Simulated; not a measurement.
# Pt4As4N4, PBE: a self-consistent calculation at fixed positions

Program: an electronic-structure code (development build), plane waves with its own PAW datasets. The cell is a known structure type with other elements put in, at an estimated volume. It was generated, and needn't be a real material.

## Input

Lengths are in Å, energies in eV and positions fractional. Keys for the starting density, mixing and convergence are left out.

```yaml
crystal:
  lattice:
    - [4.616867, 0.0, 0.0]
    - [0.0, 4.616867, 0.0]
    - [0.0, 0.0, 7.933725]
  atoms:
    - { symbol: Pt, position: [0.0, 0.5, 0.675] }
    - { symbol: Pt, position: [0.5, 0.0, 0.675] }
    - { symbol: Pt, position: [0.0, 0.0, 0.325] }
    - { symbol: Pt, position: [0.5, 0.5, 0.325] }
    - { symbol: As, position: [0.0, 0.0, 0.915] }
    - { symbol: As, position: [0.5, 0.5, 0.915] }
    - { symbol: As, position: [0.0, 0.5, 0.095] }
    - { symbol: As, position: [0.5, 0.0, 0.095] }
    - { symbol: "N", position: [0.0, 0.0, 0.625] }
    - { symbol: "N", position: [0.5, 0.5, 0.625] }
    - { symbol: "N", position: [0.0, 0.5, 0.375] }
    - { symbol: "N", position: [0.5, 0.0, 0.375] }
kpoints:
  mp_grid: { grid: [4, 4, 3], shift: [0.5, 0.5, 0.0] }
magnetization:
  spin_polarized: false
scf:
  occupations: { method: gaussian, width: 0.0166 }
  lower_state_search: "off"
hamiltonian:
  pseudopotentials: { kind: paw }
  xc: pbe
basis:
  ecutwfc: 420
```

## Result

- Free energy: -71038.3657 eV per cell, -5919.8638 eV per atom (its zero depends on the PAW datasets)
- Energy extrapolated to zero smearing: -71038.3639 eV per cell
- Valence electrons: 152
- k-points at the start of the run: 6
- Spin: not polarised

Electrons near each atom are the smooth valence density's integral over a sphere (radii in Å: Pt 1.40, As 1.40, N 1.02). The spheres may overlap, only waves up to 11 Å⁻¹ are summed, and the values aren't ionic charges.

| Atom | Electrons |
|---|---|
| Pt 1 | 16.77 |
| Pt 2 | 16.77 |
| Pt 3 | 16.79 |
| Pt 4 | 16.79 |
| As 5 | 13.94 |
| As 6 | 13.94 |
| As 7 | 13.99 |
| As 8 | 13.99 |
| N 9 | 4.56 |
| N 10 | 4.56 |
| N 11 | 4.58 |
| N 12 | 4.58 |

Long-wave Fourier components of the smooth valence density, as its integral over the cell times exp(-iG·r), in electrons:

| h k l | d, Å | Re | Im |
|---|---|---|---|
| 0 0 1 | 7.934 | 3.61 | -1.47 |
| 0 0 2 | 3.967 | -11.4 | -1.23 |
| 1 1 1 | 3.019 | 0.68 | -8.14 |
| 1 1 -1 | 3.019 | 0.68 | 8.14 |
| 1 -1 1 | 3.019 | 0.68 | -8.14 |
| 1 -1 -1 | 3.019 | 0.68 | 8.14 |
| 0 0 3 | 2.645 | 41.2 | 0.43 |
| 1 1 2 | 2.521 | 1.99 | 49.6 |
| 1 1 -2 | 2.521 | 1.99 | -49.6 |
| 1 -1 2 | 2.521 | 1.99 | 49.6 |
| 1 -1 -2 | 2.521 | 1.99 | -49.6 |
| 0 2 0 | 2.308 | 74.6 | 0.00 |
| 2 0 0 | 2.308 | 74.6 | 0.00 |
| 0 2 1 | 2.216 | 6.23 | -0.85 |

This state isn't known to be the ground state.
